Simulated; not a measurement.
# Cu2ZnSnS3, r2SCAN: a self-consistent calculation at fixed positions

Program: an electronic-structure code (development build), plane waves with its own PAW datasets. The cell is a crystal's, with a point defect. It was generated, and needn't be a real material.

## Input

Lengths are in Å, energies in eV and positions fractional. Keys for the starting density, mixing and convergence are left out.

```yaml
crystal:
  lattice:
    - [-0.066139, 5.244231, 0.057641]
    - [5.334014, -0.066139, -0.01373]
    - [2.647644, 2.531504, -5.170363]
  atoms:
    - { symbol: Cu, position: [0.000275, 0.008629, 0.982908] }
    - { symbol: Cu, position: [0.743241, 0.258245, 0.48481] }
    - { symbol: Zn, position: [0.243696, 0.736108, 0.486222] }
    - { symbol: Sn, position: [0.48188, 0.476872, 0.0181] }
    - { symbol: S, position: [0.388442, 0.847801, 0.754565] }
    - { symbol: S, position: [0.920296, 0.372065, 0.720966] }
    - { symbol: S, position: [0.591459, 0.631937, 0.293494] }
kpoints:
  mp_grid: { grid: [4, 4, 4], shift: [0.5, 0.0, 0.5] }
magnetization:
  spin_polarized: false
scf:
  occupations: { method: fermi_dirac }
  lower_state_search: "off"
hamiltonian:
  pseudopotentials: { kind: paw }
  xc: r2scan
total_charge: -1
basis:
  ecutwfc: 500
```

## Result

- Free energy: -25335.7753 eV per cell, -3619.3965 eV per atom (its zero depends on the PAW datasets)
- Energy extrapolated to zero smearing: -25335.7313 eV per cell
- Valence electrons: 83
- k-points at the start of the run: 32
- Spin: not polarised

Electrons near each atom are the smooth valence density's integral over a sphere (radii in Å: Cu 1.40, Zn 1.40, Sn 1.40, S 1.32). The spheres may overlap, only waves up to 11 Å⁻¹ are summed, and the values aren't ionic charges.

| Atom | Electrons |
|---|---|
| Cu 1 | 18.66 |
| Cu 2 | 18.71 |
| Zn 3 | 11.99 |
| Sn 4 | 12.54 |
| S 5 | 5.67 |
| S 6 | 5.73 |
| S 7 | 5.80 |

Long-wave Fourier components of the smooth valence density, as its integral over the cell times exp(-iG·r), in electrons:

| h k l | d, Å | Re | Im |
|---|---|---|---|
| 0 0 1 | 5.191 | -1.14 | 2.63 |
| 0 1 1 | 4.753 | 11.0 | 9.53 |
| 0 1 0 | 4.734 | 0.98 | -5.75 |
| 1 0 0 | 4.721 | 2.66 | 7.06 |
| 1 0 1 | 4.639 | 10.1 | -2.08 |
| 1 -1 0 | 3.786 | -3.09 | 2.37 |
| 1 1 1 | 3.693 | 3.81 | -0.78 |
| 1 -1 -1 | 3.087 | 46.8 | 6.40 |
| 1 -1 1 | 3.031 | 44.2 | -3.86 |
| 1 1 0 | 3.026 | 45.5 | -5.67 |
| 1 1 2 | 2.992 | 45.6 | 15.6 |
| 1 0 -1 | 2.918 | 4.61 | -12.5 |
| 0 1 2 | 2.909 | 6.00 | -5.40 |
| 0 1 -1 | 2.897 | 8.12 | 0.12 |

This state isn't known to be the ground state.
